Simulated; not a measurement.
# F10K4Sb2, PBEsol: a self-consistent calculation at fixed positions

Program: an electronic-structure code (development build), plane waves with its own PAW datasets. The cell is a slab in vacuum. It was generated, and needn't be a real material.

## Input

Lengths are in Å, energies in eV and positions fractional. Keys for the starting density, mixing and convergence are left out.

```yaml
crystal:
  lattice:
    - [7.559476, 0.0, 0.0]
    - [2.874432, 5.686985, 0.0]
    - [0.0, 0.0, 17.910001]
  atoms:
    - { symbol: F, position: [0.777426, 0.872849, 0.241174] }
    - { symbol: F, position: [0.217623, 0.131386, 0.059649] }
    - { symbol: F, position: [0.217653, 0.624914, 0.225048] }
    - { symbol: F, position: [0.766836, 0.324726, 0.035238] }
    - { symbol: F, position: [0.214809, 0.112121, 0.231181] }
    - { symbol: F, position: [0.763801, 0.861886, 0.045243] }
    - { symbol: F, position: [0.788848, 0.281204, 0.245666] }
    - { symbol: F, position: [0.240953, 0.665207, 0.064869] }
    - { symbol: K, position: [0.833257, 0.562808, 0.134939] }
    - { symbol: K, position: [0.205343, 0.369046, 0.329668] }
    - { symbol: K, position: [0.502057, 0.264533, 0.140928] }
    - { symbol: K, position: [0.513416, 0.731629, 0.335368] }
    - { symbol: Sb, position: [0.166681, 0.950208, 0.140111] }
    - { symbol: Sb, position: [0.876986, 0.033101, 0.31701] }
    - { symbol: F, position: [0.482639, 0.759624, 0.157388] }
    - { symbol: F, position: [0.532643, 0.209714, 0.339159] }
kpoints:
  mp_grid: { grid: [3, 3, 1], shift: [0.0, 0.0, 0.0] }
magnetization:
  spin_polarized: false
scf:
  occupations: { method: fermi_dirac }
  lower_state_search: "off"
hamiltonian:
  pseudopotentials: { kind: paw }
  xc: pbesol
basis:
  ecutwfc: 420
```

## Result

- Free energy: -26887.9829 eV per cell, -1680.4989 eV per atom (its zero depends on the PAW datasets)
- Energy extrapolated to zero smearing: -26887.7714 eV per cell
- Valence electrons: 136
- k-points at the start of the run: 5
- Spin: not polarised

Electrons near each atom are the smooth valence density's integral over a sphere (radii in Å: F 0.96, K 1.40, Sb 1.40). The spheres may overlap, only waves up to 11 Å⁻¹ are summed, and the values aren't ionic charges.

| Atom | Electrons |
|---|---|
| F 1 | 6.66 |
| F 2 | 6.65 |
| F 3 | 6.63 |
| F 4 | 6.48 |
| F 5 | 6.71 |
| F 6 | 6.49 |
| F 7 | 6.71 |
| F 8 | 6.62 |
| K 9 | 7.91 |
| K 10 | 7.95 |
| K 11 | 7.79 |
| K 12 | 7.77 |
| Sb 13 | 13.07 |
| Sb 14 | 13.13 |
| F 15 | 6.66 |
| F 16 | 6.65 |

Long-wave Fourier components of the smooth valence density, as the integral over the cell of the density times exp(-iG·r), in electrons:

| h k l | d, Å | Re | Im |
|---|---|---|---|
| 0 0 1 | 17.910 | 35.7 | -101 |
| 0 0 2 | 8.955 | -33.5 | -26.7 |
| 1 0 0 | 6.747 | 1.77 | -1.32 |
| 1 0 1 | 6.314 | 1.64 | -5.74 |
| 1 0 -1 | 6.314 | 6.41 | -3.77 |
| 0 0 3 | 5.970 | 11.2 | -7.23 |
| 1 1 0 | 5.835 | 13.6 | -0.91 |
| 0 1 0 | 5.687 | 18.7 | -2.51 |
| 1 1 1 | 5.548 | 5.18 | -22.1 |
| 1 1 -1 | 5.548 | 3.03 | -1.04 |
| 0 1 1 | 5.420 | -0.03 | -8.52 |
| 0 1 -1 | 5.420 | 4.06 | 22.4 |
| 1 0 2 | 5.388 | -13.4 | -2.23 |
| 1 0 -2 | 5.388 | 10.9 | 3.90 |

This state isn't known to be the ground state.
